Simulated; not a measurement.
# Mn2P4Ho2, PBE: a self-consistent calculation at fixed positions

Program: an electronic-structure code (development build), plane waves with its own PAW datasets. The cell is a known structure type with other elements put in, at an estimated volume. It was generated, and needn't be a real material.

## Input

Lengths are in Å, energies in eV and positions fractional. Keys for the starting density, mixing and convergence are left out.

```yaml
crystal:
  lattice:
    - [2.6165916, 2.63247089, 0.0]
    - [2.6165916, -2.63247089, 0.0]
    - [0.0, 0.0, -9.57217036]
  atoms:
    - { symbol: Mn, position: [0.25, 0.25, 0.5] }
    - { symbol: Mn, position: [0.75, 0.75, 0.5] }
    - { symbol: P, position: [0.25, 0.25, 0.0] }
    - { symbol: P, position: [0.75, 0.75, 0.0] }
    - { symbol: Ho, position: [0.25, 0.75, 0.765] }
    - { symbol: Ho, position: [0.75, 0.25, 0.235] }
    - { symbol: P, position: [0.25, 0.75, 0.3403] }
    - { symbol: P, position: [0.75, 0.25, 0.6597] }
kpoints:
  mp_grid: { grid: [5, 5, 2], shift: [0.5, 0.5, 0.5] }
magnetization:
  spin_polarized: true
scf:
  occupations: { method: fermi_dirac, width: 0.0109 }
hamiltonian:
  pseudopotentials: { kind: paw }
  xc: pbe
basis:
  ecutwfc: 420
```

## Result

- Free energy: -33466.0731 eV per cell, -4183.2591 eV per atom (its zero depends on the PAW datasets)
- Energy extrapolated to zero smearing: -33466.0721 eV per cell
- Valence electrons: 92
- k-points at the start of the run: 25 (the crystal's symmetry wasn't imposed)
- Spin: collinear
- Total spin moment of the cell: about 4.0 μB

Electrons near each atom are the smooth valence density's integral over a sphere (radii in Å: Mn 1.40, P 1.39, Ho 1.40). The spheres may overlap, only waves up to 11 Å⁻¹ are summed, and the values aren't ionic charges. The spin moments are the program's own, from other spheres that don't overlap.

| Atom | Electrons | Spin moment, μB |
|---|---|---|
| Mn 1 | 14.87 | -1.81 |
| Mn 2 | 14.87 | -1.81 |
| P 3 | 4.46 | 0.02 |
| P 4 | 4.46 | 0.02 |
| Ho 5 | 18.99 | 3.75 |
| Ho 6 | 18.99 | 3.75 |
| P 7 | 4.90 | 0.06 |
| P 8 | 4.90 | 0.06 |

Long-wave Fourier components of the smooth valence density, as its integral over the cell times exp(-iG·r), in electrons:

| h k l | d, Å | Re | Im |
|---|---|---|---|
| 0 0 1 | 9.572 | -20.8 | 0.00 |
| 0 0 2 | 4.786 | -4.21 | 0.00 |
| 0 1 1 | 3.461 | -25.4 | 0.00 |
| 0 1 -1 | 3.461 | 25.4 | 0.00 |
| 1 0 1 | 3.461 | 25.4 | 0.00 |
| 1 0 -1 | 3.461 | -25.4 | 0.00 |
| 0 0 3 | 3.191 | -21.5 | 0.00 |
| 0 1 2 | 2.933 | -8.01 | 0.00 |
| 0 1 -2 | 2.933 | 8.00 | 0.00 |
| 1 0 2 | 2.933 | 8.00 | 0.00 |
| 1 0 -2 | 2.933 | -8.01 | 0.00 |
| 1 -1 0 | 2.632 | -5.39 | 0.00 |
| 1 1 0 | 2.617 | 5.33 | 0.00 |
| 1 -1 1 | 2.538 | -17.3 | 0.00 |

A later search on this cell and these settings reached a state 1.2 meV per atom lower, so the state above isn't the ground state. An open f shell has many self-consistent states, and a run often ends in a higher one.
